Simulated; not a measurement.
# Pr2Er2Se4, PBE: a self-consistent calculation at fixed positions

Program: an electronic-structure code (development build), plane waves with its own PAW datasets. The cell is a known structure type with other elements put in, then strained and with its atoms displaced. It was generated, and needn't be a real material.

## Input

Lengths are in Å, energies in eV and positions fractional. Keys for the starting density, mixing and convergence are left out.

```yaml
crystal:
  lattice:
    - [2.012082, 3.467694, 0.002993]
    - [-2.023517, 3.474296, -0.00748]
    - [0.041617, -0.010295, 16.131599]
  atoms:
    - { symbol: Pr, position: [0.340471, 0.314437, 0.253117] }
    - { symbol: Pr, position: [0.672206, 0.650874, 0.750081] }
    - { symbol: Er, position: [0.00114, 0.995188, 0.992669] }
    - { symbol: Er, position: [0.983599, 0.004431, 0.500242] }
    - { symbol: Se, position: [0.352067, 0.317847, 0.594589] }
    - { symbol: Se, position: [0.674086, 0.654077, 0.094741] }
    - { symbol: Se, position: [0.329239, 0.342588, 0.906536] }
    - { symbol: Se, position: [0.681355, 0.670261, 0.411286] }
kpoints:
  mp_grid: { grid: [5, 5, 2], shift: [0.5, 0.0, 0.5] }
magnetization:
  spin_polarized: false
scf:
  occupations: { method: fermi_dirac }
  lower_state_search: "off"
hamiltonian:
  pseudopotentials: { kind: paw }
  xc: pbe
basis:
  ecutwfc: 420
```

## Result

- Free energy: -59928.6952 eV per cell, -7491.0869 eV per atom (its zero depends on the PAW datasets)
- Energy extrapolated to zero smearing: -59927.6456 eV per cell
- Valence electrons: 134
- k-points at the start of the run: 25
- Spin: not polarised

Electrons near each atom are the smooth valence density's integral over a sphere (radii in Å: Pr 1.40, Er 1.40, Se 1.40). The spheres may overlap, only waves up to 11 Å⁻¹ are summed, and the values aren't ionic charges.

| Atom | Electrons |
|---|---|
| Pr 1 | 10.28 |
| Pr 2 | 10.28 |
| Er 3 | 20.12 |
| Er 4 | 20.16 |
| Se 5 | 15.12 |
| Se 6 | 15.06 |
| Se 7 | 15.17 |
| Se 8 | 15.16 |

Long-wave Fourier components of the smooth valence density, as its integral over the cell times exp(-iG·r), in electrons:

| h k l | d, Å | Re | Im |
|---|---|---|---|
| 0 0 1 | 16.131 | -0.52 | 1.41 |
| 0 0 2 | 8.066 | 42.0 | 1.70 |
| 0 0 3 | 5.377 | -0.93 | 2.46 |
| 0 0 4 | 4.033 | 14.0 | 3.93 |
| 0 1 0 | 3.494 | 1.23 | -1.22 |
| 1 0 0 | 3.484 | 1.65 | 3.19 |
| 1 1 0 | 3.471 | 0.90 | 1.98 |
| 0 1 -1 | 3.418 | -13.1 | 1.07 |
| 0 1 1 | 3.411 | 8.99 | 0.91 |
| 1 0 1 | 3.408 | 12.3 | -3.08 |
| 1 0 -1 | 3.403 | -10.3 | -2.62 |
| 1 1 -1 | 3.394 | 12.7 | -3.50 |
| 1 1 1 | 3.392 | -9.61 | 0.70 |
| 0 0 5 | 3.226 | -1.50 | 2.05 |

This state isn't known to be the ground state.
